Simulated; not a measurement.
# Tm10Pb6, RPBE: a self-consistent calculation at fixed positions

Program: an electronic-structure code (development build), plane waves with its own PAW datasets. The cell is a known structure type with other elements put in, then strained and with its atoms displaced. It was generated, and needn't be a real material.

## Input

Lengths are in Å, energies in eV and positions fractional. Keys for the starting density, mixing and convergence are left out.

```yaml
crystal:
  lattice:
    - [8.89007, 0.064312, -0.220933]
    - [-4.389339, 7.47007, 0.2411]
    - [-0.160683, 0.109707, 6.252635]
  atoms:
    - { symbol: Tm, position: [0.35874, 0.685568, 0.988651] }
    - { symbol: Tm, position: [0.669837, 0.323003, 0.50807] }
    - { symbol: Tm, position: [0.685818, 0.342275, 0.997965] }
    - { symbol: Tm, position: [0.336875, 0.678357, 0.502909] }
    - { symbol: Pb, position: [0.581874, 0.975715, 0.262288] }
    - { symbol: Pb, position: [0.580628, 0.59366, 0.733518] }
    - { symbol: Pb, position: [0.982997, 0.62197, 0.261247] }
    - { symbol: Pb, position: [0.382764, 0.017178, 0.721487] }
    - { symbol: Pb, position: [0.421791, 0.414638, 0.252081] }
    - { symbol: Pb, position: [0.000365, 0.384443, 0.76577] }
    - { symbol: Tm, position: [0.23122, 0.985791, 0.230865] }
    - { symbol: Tm, position: [0.253074, 0.217487, 0.778778] }
    - { symbol: Tm, position: [0.007966, 0.253248, 0.285714] }
    - { symbol: Tm, position: [0.734394, 0.982394, 0.742969] }
    - { symbol: Tm, position: [0.73657, 0.749697, 0.235982] }
    - { symbol: Tm, position: [0.997717, 0.786812, 0.781624] }
kpoints:
  mp_grid: { grid: [3, 3, 3], shift: [0.0, 0.0, 0.0] }
magnetization:
  spin_polarized: false
scf:
  occupations: { method: fermi_dirac }
  lower_state_search: "off"
hamiltonian:
  pseudopotentials: { kind: paw }
  xc: rpbe
basis:
  ecutwfc: 420
```

## Result

- Free energy: -200765.0571 eV per cell, -12547.8161 eV per atom (its zero depends on the PAW datasets)
- Energy extrapolated to zero smearing: -200763.2525 eV per cell
- Valence electrons: 314
- k-points at the start of the run: 14
- Spin: not polarised

Electrons near each atom are the smooth valence density's integral over a sphere (radii in Å: Tm 1.40, Pb 1.40). The spheres may overlap, only waves up to 11 Å⁻¹ are summed, and the values aren't ionic charges.

| Atom | Electrons |
|---|---|
| Tm 1 | 21.02 |
| Tm 2 | 21.02 |
| Tm 3 | 21.01 |
| Tm 4 | 21.06 |
| Pb 5 | 12.39 |
| Pb 6 | 12.35 |
| Pb 7 | 12.35 |
| Pb 8 | 12.49 |
| Pb 9 | 12.33 |
| Pb 10 | 12.29 |
| Tm 11 | 20.92 |
| Tm 12 | 21.02 |
| Tm 13 | 20.83 |
| Tm 14 | 20.90 |
| Tm 15 | 20.98 |
| Tm 16 | 20.88 |

Long-wave Fourier components of the smooth valence density, as its integral over the cell times exp(-iG·r), in electrons:

| h k l | d, Å | Re | Im |
|---|---|---|---|
| 1 0 0 | 7.695 | -19.7 | 1.96 |
| 1 -1 0 | 7.588 | -7.38 | -3.24 |
| 0 1 0 | 7.498 | -2.40 | 7.48 |
| 0 0 1 | 6.244 | 2.45 | 2.91 |
| 1 -1 -1 | 4.974 | 6.46 | -10.9 |
| 1 0 -1 | 4.911 | 0.51 | 0.82 |
| 0 1 1 | 4.884 | 5.69 | 13.7 |
| 1 0 1 | 4.788 | 5.19 | -4.63 |
| 0 1 -1 | 4.716 | -5.63 | -1.26 |
| 1 -1 1 | 4.682 | 9.97 | -7.21 |
| 2 -1 0 | 4.440 | 7.49 | -13.3 |
| 1 1 0 | 4.386 | 15.9 | -18.2 |
| 1 -2 0 | 4.327 | 20.7 | -10.9 |
| 2 0 0 | 3.848 | -33.8 | -2.79 |

This state isn't known to be the ground state.
